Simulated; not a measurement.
# Sb2Au2Na4, r2SCAN with spin-orbit coupling: a self-consistent calculation at fixed positions

Program: an electronic-structure code (development build), plane waves with its own PAW datasets. The cell is strained, with displaced atoms. It was generated, and needn't be a real material.

## Input

Lengths are in Å, energies in eV and positions fractional. Keys for the starting density, mixing and convergence are left out.

```yaml
crystal:
  lattice:
    - [4.667642, 3.83341, 0.230265]
    - [4.625149, -3.781269, -0.064897]
    - [-0.104097, -0.227987, -5.907814]
  atoms:
    - { symbol: Sb, position: [0.204937, 0.769913, 0.73749] }
    - { symbol: Sb, position: [0.76943, 0.210879, 0.268165] }
    - { symbol: Au, position: [0.491359, 0.515746, 0.024809] }
    - { symbol: Au, position: [0.489197, 0.521401, 0.475835] }
    - { symbol: Na, position: [0.644574, 0.975741, 0.777717] }
    - { symbol: Na, position: [0.338019, 0.00732, 0.218892] }
    - { symbol: Na, position: [0.009422, 0.643476, 0.252483] }
    - { symbol: Na, position: [0.015432, 0.363432, 0.777682] }
kpoints:
  mp_grid: { grid: [3, 3, 3], shift: [0.0, 0.0, 0.0] }
magnetization:
  noncollinear: true
  spin_orbit: true
scf:
  occupations: { method: gaussian, width: 0.0346 }
hamiltonian:
  pseudopotentials: { kind: paw_fr }
  xc: r2scan
basis:
  ecutwfc: 500
```

## Result

- Free energy: -45211.6680 eV per cell, -5651.4585 eV per atom (its zero depends on the PAW datasets)
- Energy extrapolated to zero smearing: -45211.6680 eV per cell
- Valence electrons: 104
- k-points at the start of the run: 14
- Spin: spinor wavefunctions, with every site's spin moment under 0.01 μB

Electrons near each atom are the smooth valence density's integral over a sphere (radii in Å: Sb 1.40, Au 1.40, Na 1.40). The spheres may overlap, only waves up to 11 Å⁻¹ are summed, and the values aren't ionic charges.

| Atom | Electrons |
|---|---|
| Sb 1 | 13.28 |
| Sb 2 | 13.27 |
| Au 3 | 18.02 |
| Au 4 | 17.93 |
| Na 5 | 8.21 |
| Na 6 | 8.24 |
| Na 7 | 8.24 |
| Na 8 | 8.24 |

Long-wave Fourier components of the smooth valence density, as the integral over the cell of the density times exp(-iG·r), in electrons:

| h k l | d, Å | Re | Im |
|---|---|---|---|
| 1 0 0 | 5.907 | -21.2 | -3.38 |
| 0 0 1 | 5.892 | 1.69 | -5.14 |
| 0 1 0 | 5.854 | -22.5 | 5.24 |
| 1 1 0 | 4.644 | 34.3 | 1.51 |
| 1 0 -1 | 4.354 | -11.0 | -6.16 |
| 0 1 1 | 4.233 | -10.1 | 1.86 |
| 0 1 -1 | 4.077 | 12.7 | -3.97 |
| 1 0 1 | 4.011 | 8.66 | 4.82 |
| 1 -1 0 | 3.799 | -8.31 | 5.11 |
| 1 1 -1 | 3.711 | -3.97 | 5.15 |
| 1 1 1 | 3.587 | -4.89 | -7.48 |
| 1 -1 -1 | 3.311 | 14.3 | 3.27 |
| 1 -1 1 | 3.086 | -14.4 | -2.63 |
| 2 0 0 | 2.954 | 15.6 | -2.29 |

This state isn't known to be the ground state.
